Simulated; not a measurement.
# Yb2V2O8, PBEsol: a self-consistent calculation at fixed positions

Program: an electronic-structure code (development build), plane waves with its own PAW datasets. The cell is a known structure type with other elements put in, at an estimated volume. It was generated, and needn't be a real material.

## Input

Lengths are in Å, energies in eV and positions fractional. Keys for the starting density, mixing and convergence are left out.

```yaml
crystal:
  lattice:
    - [-3.567455, 3.567455, 3.133842]
    - [3.567455, -3.567455, 3.133842]
    - [3.567455, 3.567455, -3.133842]
  atoms:
    - { symbol: Yb, position: [0.0, 0.0, 0.0] }
    - { symbol: Yb, position: [0.75, 0.25, 0.5] }
    - { symbol: V, position: [0.5, 0.5, 0.0] }
    - { symbol: V, position: [0.25, 0.75, 0.5] }
    - { symbol: O, position: [0.54, 0.35, 0.19] }
    - { symbol: O, position: [0.1, 0.41, 0.31] }
    - { symbol: O, position: [0.16, 0.35, 0.81] }
    - { symbol: O, position: [0.1, 0.79, 0.69] }
    - { symbol: O, position: [0.21, 0.9, 0.31] }
    - { symbol: O, position: [0.65, 0.46, 0.81] }
    - { symbol: O, position: [0.59, 0.9, 0.69] }
    - { symbol: O, position: [0.65, 0.84, 0.19] }
kpoints:
  mp_grid: { grid: [4, 4, 4], shift: [0.0, 0.0, 0.0] }
magnetization:
  spin_polarized: false
scf:
  occupations: { method: fermi_dirac, width: 0.067 }
  lower_state_search: "off"
hamiltonian:
  pseudopotentials: { kind: paw }
  xc: pbesol
basis:
  ecutwfc: 420
```

## Result

- Free energy: -37621.9500 eV per cell, -3135.1625 eV per atom (its zero depends on the PAW datasets)
- Energy extrapolated to zero smearing: -37621.7610 eV per cell
- Valence electrons: 122
- k-points at the start of the run: 13
- Spin: not polarised

Electrons near each atom are the smooth valence density's integral over a sphere (radii in Å: Yb 1.40, V 1.40, O 0.95). The spheres may overlap, only waves up to 11 Å⁻¹ are summed, and the values aren't ionic charges.

| Atom | Electrons |
|---|---|
| Yb 1 | 21.93 |
| Yb 2 | 21.93 |
| V 3 | 15.83 |
| V 4 | 15.83 |
| O 5 | 5.76 |
| O 6 | 5.76 |
| O 7 | 5.76 |
| O 8 | 5.76 |
| O 9 | 5.76 |
| O 10 | 5.76 |
| O 11 | 5.76 |
| O 12 | 5.76 |

Long-wave Fourier components of the smooth valence density, as its integral over the cell times exp(-iG·r), in electrons:

| h k l | d, Å | Re | Im |
|---|---|---|---|
| 0 1 0 | 4.709 | 6.30 | -6.30 |
| 0 1 -1 | 4.709 | 6.30 | 6.30 |
| 1 0 0 | 4.709 | 6.30 | 6.30 |
| 1 0 -1 | 4.709 | 6.30 | -6.30 |
| 1 -1 1 | 3.567 | 59.1 | 0.00 |
| 1 -1 -1 | 3.567 | 59.1 | 0.00 |
| 0 1 1 | 2.844 | 2.08 | 2.08 |
| 0 1 -2 | 2.844 | 2.08 | -2.08 |
| 1 0 1 | 2.844 | 2.08 | -2.08 |
| 1 0 -2 | 2.844 | 2.08 | 2.08 |
| 1 -2 0 | 2.844 | 2.08 | -2.08 |
| 1 -2 1 | 2.844 | 2.08 | 2.08 |
| 2 -1 0 | 2.844 | 2.08 | -2.08 |
| 2 -1 -1 | 2.844 | 2.08 | 2.08 |

This state isn't known to be the ground state.
